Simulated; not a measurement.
# TiRb2F6, PBEsol: a self-consistent calculation at fixed positions

Program: an electronic-structure code (development build), plane waves with its own PAW datasets. The cell is a known structure type with other elements put in, then strained and with its atoms displaced. It was generated, and needn't be a real material.

## Input

Lengths are in Å, energies in eV and positions fractional. Keys for the starting density, mixing and convergence are left out.

```yaml
crystal:
  lattice:
    - [6.075781, 0.096973, 0.013484]
    - [-2.953909, 5.216258, 0.05486]
    - [0.01086, 0.05729, 5.048106]
  atoms:
    - { symbol: Ti, position: [0.034551, 0.025963, 0.994954] }
    - { symbol: Rb, position: [0.671122, 0.348217, 0.292627] }
    - { symbol: Rb, position: [0.324376, 0.673013, 0.716268] }
    - { symbol: F, position: [0.160293, 0.882272, 0.199725] }
    - { symbol: F, position: [0.140281, 0.301736, 0.200143] }
    - { symbol: F, position: [0.696893, 0.874865, 0.21662] }
    - { symbol: F, position: [0.858954, 0.162363, 0.792792] }
    - { symbol: F, position: [0.28496, 0.14662, 0.762534] }
    - { symbol: F, position: [0.850695, 0.707459, 0.769623] }
kpoints:
  mp_grid: { grid: [4, 4, 4], shift: [0.5, 0.5, 0.5] }
magnetization:
  spin_polarized: true
scf:
  occupations: { method: fermi_dirac }
hamiltonian:
  pseudopotentials: { kind: paw }
  xc: pbesol
basis:
  ecutwfc: 420
```

## Result

- Free energy: -13722.3927 eV per cell, -1524.7103 eV per atom (its zero depends on the PAW datasets)
- Energy extrapolated to zero smearing: -13722.3927 eV per cell
- Valence electrons: 72
- k-points at the start of the run: 32
- Spin: collinear, with every site's spin moment under 0.01 μB

Electrons near each atom are the smooth valence density's integral over a sphere (radii in Å: Ti 1.40, Rb 1.40, F 0.96). The spheres may overlap, only waves up to 11 Å⁻¹ are summed, and the values aren't ionic charges.

| Atom | Electrons |
|---|---|
| Ti 1 | 12.71 |
| Rb 2 | 7.43 |
| Rb 3 | 7.44 |
| F 4 | 6.75 |
| F 5 | 6.72 |
| F 6 | 6.66 |
| F 7 | 6.69 |
| F 8 | 6.74 |
| F 9 | 6.66 |

Long-wave Fourier components of the smooth valence density, as its integral over the cell times exp(-iG·r), in electrons:

| h k l | d, Å | Re | Im |
|---|---|---|---|
| 1 0 0 | 5.334 | 15.4 | -2.34 |
| 0 1 0 | 5.262 | 15.6 | -2.63 |
| 1 -1 0 | 5.189 | 14.1 | 0.12 |
| 0 0 1 | 5.047 | 14.8 | 0.91 |
| 1 0 1 | 3.694 | 14.1 | -0.83 |
| 0 1 1 | 3.685 | 9.84 | -2.54 |
| 1 0 -1 | 3.639 | 10.2 | -4.00 |
| 1 -1 -1 | 3.633 | 10.9 | 0.79 |
| 1 -1 1 | 3.603 | 10.4 | 1.89 |
| 0 1 -1 | 3.601 | 13.6 | -1.05 |
| 1 1 0 | 3.080 | 5.69 | -5.25 |
| 2 -1 0 | 3.037 | 5.62 | -2.27 |
| 1 -2 0 | 2.997 | 5.85 | 1.02 |
| 2 0 0 | 2.667 | -12.6 | -3.62 |

This state isn't known to be the ground state.
